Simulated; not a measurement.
# F6PtMn, r2SCAN: a self-consistent calculation at fixed positions

Program: an electronic-structure code (development build), plane waves with its own PAW datasets. The cell is strained, with displaced atoms. It was generated, and needn't be a real material.

## Input

Lengths are in Å, energies in eV and positions fractional. Keys for the starting density, mixing and convergence are left out.

```yaml
crystal:
  lattice:
    - [5.065429, 0.091308, -0.036488]
    - [-2.45364, 4.30844, 0.005923]
    - [-0.086719, -2.915983, 4.593432]
  atoms:
    - { symbol: F, position: [0.231951, 0.888471, 0.752629] }
    - { symbol: F, position: [0.882908, 0.123117, 0.763555] }
    - { symbol: F, position: [0.640795, 0.518583, 0.761724] }
    - { symbol: F, position: [0.767683, 0.104002, 0.252179] }
    - { symbol: F, position: [0.126014, 0.872401, 0.228186] }
    - { symbol: F, position: [0.351764, 0.489787, 0.25489] }
    - { symbol: Pt, position: [0.992042, 0.006168, 0.998719] }
    - { symbol: Mn, position: [0.489126, 0.995282, 0.503841] }
kpoints:
  mp_grid: { grid: [4, 5, 4], shift: [0.5, 0.5, 0.0] }
magnetization:
  spin_polarized: false
scf:
  occupations: { method: fermi_dirac }
  lower_state_search: "off"
hamiltonian:
  pseudopotentials: { kind: paw }
  xc: r2scan
basis:
  ecutwfc: 500
```

## Result

- Free energy: -21294.3983 eV per cell, -2661.7998 eV per atom (its zero depends on the PAW datasets)
- Energy extrapolated to zero smearing: -21294.2768 eV per cell
- Valence electrons: 75
- k-points at the start of the run: 40
- Spin: not polarised

Electrons near each atom are the smooth valence density's integral over a sphere (radii in Å: F 0.96, Pt 1.40, Mn 1.40). The spheres may overlap, only waves up to 11 Å⁻¹ are summed, and the values aren't ionic charges.

| Atom | Electrons |
|---|---|
| F 1 | 6.79 |
| F 2 | 6.86 |
| F 3 | 6.80 |
| F 4 | 6.81 |
| F 5 | 6.81 |
| F 6 | 6.80 |
| Pt 7 | 18.23 |
| Mn 8 | 14.70 |

Long-wave Fourier components of the smooth valence density, as its integral over the cell times exp(-iG·r), in electrons:

| h k l | d, Å | Re | Im |
|---|---|---|---|
| 0 0 1 | 4.585 | 3.21 | 0.41 |
| 1 0 0 | 4.212 | 4.04 | -0.60 |
| 0 1 -1 | 4.156 | 2.16 | -0.82 |
| 1 -1 0 | 4.123 | 3.27 | 1.24 |
| 1 0 -1 | 3.760 | 30.4 | 1.61 |
| 0 1 0 | 3.669 | 29.4 | 0.53 |
| 1 -1 1 | 3.636 | 30.5 | 1.14 |
| 0 1 -2 | 2.705 | 12.8 | 0.93 |
| 1 -1 -1 | 2.700 | 13.4 | 0.01 |
| 1 0 1 | 2.700 | 15.0 | 1.09 |
| 1 1 -1 | 2.557 | 4.04 | 0.46 |
| 2 -1 0 | 2.531 | 4.08 | 3.01 |
| 1 -2 1 | 2.479 | 6.61 | 0.94 |
| 1 0 -2 | 2.356 | -0.68 | 0.38 |

This state isn't known to be the ground state.
